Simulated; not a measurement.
# O6Sr2CuTe, PBE: a self-consistent calculation at fixed positions

Program: an electronic-structure code (development build), plane waves with its own PAW datasets. The cell matches entry 1521260 of the Crystallography Open Database, at 1.007 times its volume per atom.

## Input

Lengths are in Å, energies in eV and positions fractional. Keys for the starting density, mixing and convergence are left out.

```yaml
crystal:
  lattice:
    - [0.0, 5.444014, 0.0]
    - [5.444014, 0.0, 0.0]
    - [2.722007, 2.722007, -4.2435]
  atoms:
    - { symbol: O, position: [0.206, 0.297, 0.0] }
    - { symbol: O, position: [0.297, 0.794, 0.0] }
    - { symbol: O, position: [0.794, 0.703, 0.0] }
    - { symbol: O, position: [0.703, 0.206, 0.0] }
    - { symbol: O, position: [0.28, 0.28, 0.44] }
    - { symbol: O, position: [0.72, 0.72, 0.56] }
    - { symbol: Sr, position: [0.75, 0.25, 0.5] }
    - { symbol: Sr, position: [0.25, 0.75, 0.5] }
    - { symbol: Cu, position: [0.0, 0.0, 0.0] }
    - { symbol: Te, position: [0.5, 0.5, 0.0] }
kpoints:
  mp_grid: { grid: [4, 4, 4], shift: [0.0, 0.0, 0.5] }
magnetization:
  spin_polarized: false
scf:
  occupations: { method: fermi_dirac }
  lower_state_search: "off"
hamiltonian:
  pseudopotentials: { kind: paw }
  xc: pbe
basis:
  ecutwfc: 420
```

## Result

- Free energy: -24100.7262 eV per cell, -2410.0726 eV per atom (its zero depends on the PAW datasets)
- Energy extrapolated to zero smearing: -24100.6731 eV per cell
- Valence electrons: 91
- k-points at the start of the run: 12
- Spin: not polarised

Electrons near each atom are the smooth valence density's integral over a sphere (radii in Å: O 0.95, Sr 1.40, Cu 1.40, Te 1.40). The spheres may overlap, only waves up to 11 Å⁻¹ are summed, and the values aren't ionic charges.

| Atom | Electrons |
|---|---|
| O 1 | 5.74 |
| O 2 | 5.74 |
| O 3 | 5.74 |
| O 4 | 5.74 |
| O 5 | 5.77 |
| O 6 | 5.77 |
| Sr 7 | 8.03 |
| Sr 8 | 8.03 |
| Cu 9 | 18.91 |
| Te 10 | 15.51 |

Long-wave Fourier components of the smooth valence density, as its integral over the cell times exp(-iG·r), in electrons:

| h k l | d, Å | Re | Im |
|---|---|---|---|
| 0 1 0 | 4.582 | 2.36 | 0.00 |
| 0 1 1 | 4.582 | 2.36 | 0.00 |
| 1 0 0 | 4.582 | 2.36 | 0.00 |
| 1 0 1 | 4.582 | 2.36 | 0.00 |
| 0 0 1 | 4.244 | 26.3 | 0.00 |
| 1 1 1 | 3.849 | 23.4 | 0.00 |
| 1 -1 0 | 3.849 | 23.4 | 0.00 |
| 1 1 0 | 2.851 | 22.0 | 0.00 |
| 1 1 2 | 2.851 | 22.0 | 0.00 |
| 1 -1 1 | 2.851 | 22.0 | 0.00 |
| 1 -1 -1 | 2.851 | 22.0 | 0.00 |
| 0 2 1 | 2.722 | 24.7 | 0.00 |
| 2 0 1 | 2.722 | 24.7 | 0.00 |
| 0 1 2 | 2.510 | 9.52 | 0.00 |

This state isn't known to be the ground state.
